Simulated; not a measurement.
# Zn2S2Sb2, PBE: a self-consistent calculation at fixed positions

Program: an electronic-structure code (development build), plane waves with its own PAW datasets. The cell is a known structure type with other elements put in, at an estimated volume. It was generated, and needn't be a real material.

## Input

Lengths are in Å, energies in eV and positions fractional. Keys for the starting density, mixing and convergence are left out.

```yaml
crystal:
  lattice:
    - [3.916233, 0.0, 0.0]
    - [0.0, 3.916233, 0.0]
    - [0.0, 0.0, 8.146854]
  atoms:
    - { symbol: Zn, position: [0.0, 0.0, 0.0] }
    - { symbol: Zn, position: [0.5, 0.5, 0.0] }
    - { symbol: S, position: [0.5, 0.0, 0.6315] }
    - { symbol: S, position: [0.0, 0.5, 0.3685] }
    - { symbol: Sb, position: [0.5, 0.0, 0.2885] }
    - { symbol: Sb, position: [0.0, 0.5, 0.7115] }
kpoints:
  mp_grid: { grid: [5, 5, 3], shift: [0.0, 0.0, 0.5] }
magnetization:
  spin_polarized: false
scf:
  occupations: { method: fermi_dirac, width: 0.101 }
  lower_state_search: "off"
hamiltonian:
  pseudopotentials: { kind: paw }
  xc: pbe
basis:
  ecutwfc: 420
```

## Result

- Free energy: -21410.3729 eV per cell, -3568.3955 eV per atom (its zero depends on the PAW datasets)
- Energy extrapolated to zero smearing: -21410.3387 eV per cell
- Valence electrons: 66
- k-points at the start of the run: 12
- Spin: not polarised

Electrons near each atom are the smooth valence density's integral over a sphere (radii in Å: Zn 1.40, S 1.32, Sb 1.40). The spheres may overlap, only waves up to 11 Å⁻¹ are summed, and the values aren't ionic charges.

| Atom | Electrons |
|---|---|
| Zn 1 | 11.09 |
| Zn 2 | 11.09 |
| S 3 | 5.22 |
| S 4 | 5.22 |
| Sb 5 | 12.90 |
| Sb 6 | 12.90 |

Long-wave Fourier components of the smooth valence density, as its integral over the cell times exp(-iG·r), in electrons:

| h k l | d, Å | Re | Im |
|---|---|---|---|
| 0 0 1 | 8.147 | 8.79 | 0.00 |
| 0 0 2 | 4.073 | -0.40 | 0.00 |
| 0 1 1 | 3.530 | 0.00 | -14.4 |
| 0 1 -1 | 3.530 | 0.00 | 14.4 |
| 1 0 1 | 3.530 | 0.00 | 14.4 |
| 1 0 -1 | 3.530 | 0.00 | -14.4 |
| 0 1 2 | 2.823 | 0.00 | 3.11 |
| 0 1 -2 | 2.823 | 0.00 | -3.11 |
| 1 0 2 | 2.823 | 0.00 | -3.11 |
| 1 0 -2 | 2.823 | 0.00 | 3.11 |
| 1 1 0 | 2.769 | -4.98 | 0.00 |
| 1 -1 0 | 2.769 | -4.98 | 0.00 |
| 0 0 3 | 2.716 | 29.9 | 0.00 |
| 1 1 1 | 2.622 | 21.9 | 0.00 |

This state isn't known to be the ground state.
